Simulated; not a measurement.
# SrSi2Al2, r2SCAN: a self-consistent calculation at fixed positions

Program: an electronic-structure code (development build), plane waves with its own PAW datasets. The cell is a known structure type with other elements put in, then strained and with its atoms displaced. It was generated, and needn't be a real material.

## Input

Lengths are in Å, energies in eV and positions fractional. Keys for the starting density, mixing and convergence are left out.

```yaml
crystal:
  lattice:
    - [2.143865, 3.671282, -0.068544]
    - [-2.080076, 3.634453, 0.080088]
    - [-0.258052, 0.011572, 7.394762]
  atoms:
    - { symbol: Sr, position: [0.004991, 0.019888, 0.007567] }
    - { symbol: Si, position: [0.399655, 0.346033, 0.271299] }
    - { symbol: Si, position: [0.651749, 0.683613, 0.741618] }
    - { symbol: Al, position: [0.368143, 0.302346, 0.6083] }
    - { symbol: Al, position: [0.656657, 0.667319, 0.346287] }
kpoints:
  mp_grid: { grid: [5, 5, 3], shift: [0.5, 0.5, 0.0] }
magnetization:
  spin_polarized: false
scf:
  occupations: { method: fermi_dirac }
  lower_state_search: "off"
hamiltonian:
  pseudopotentials: { kind: paw }
  xc: r2scan
basis:
  ecutwfc: 500
```

## Result

- Free energy: -5914.7004 eV per cell, -1182.9401 eV per atom (its zero depends on the PAW datasets)
- Energy extrapolated to zero smearing: -5914.6881 eV per cell
- Valence electrons: 24
- k-points at the start of the run: 38
- Spin: not polarised

Electrons near each atom are the smooth valence density's integral over a sphere (radii in Å: Sr 1.40, Si 1.40, Al 1.40). The spheres may overlap, only waves up to 11 Å⁻¹ are summed, and the values aren't ionic charges.

| Atom | Electrons |
|---|---|
| Sr 1 | 8.09 |
| Si 2 | 3.59 |
| Si 3 | 3.32 |
| Al 4 | 2.05 |
| Al 5 | 2.14 |

Long-wave Fourier components of the smooth valence density, as the integral over the cell of the density times exp(-iG·r), in electrons:

| h k l | d, Å | Re | Im |
|---|---|---|---|
| 0 0 1 | 7.381 | 4.78 | -0.76 |
| 0 0 2 | 3.691 | 1.96 | -0.34 |
| 1 0 0 | 3.679 | 2.02 | 0.32 |
| 1 1 0 | 3.652 | 3.81 | -0.59 |
| 0 1 0 | 3.624 | 3.10 | -0.62 |
| 1 0 -1 | 3.373 | 7.38 | -0.17 |
| 0 1 1 | 3.336 | 3.96 | -0.20 |
| 1 1 1 | 3.279 | 7.23 | -1.98 |
| 1 1 -1 | 3.268 | 3.69 | -0.16 |
| 1 0 1 | 3.218 | 4.57 | 0.08 |
| 0 1 -1 | 3.176 | 6.79 | -0.51 |
| 1 0 -2 | 2.686 | 5.32 | 0.09 |
| 0 1 2 | 2.670 | 4.48 | -1.23 |
| 1 1 2 | 2.601 | 4.12 | -0.92 |

This state isn't known to be the ground state.
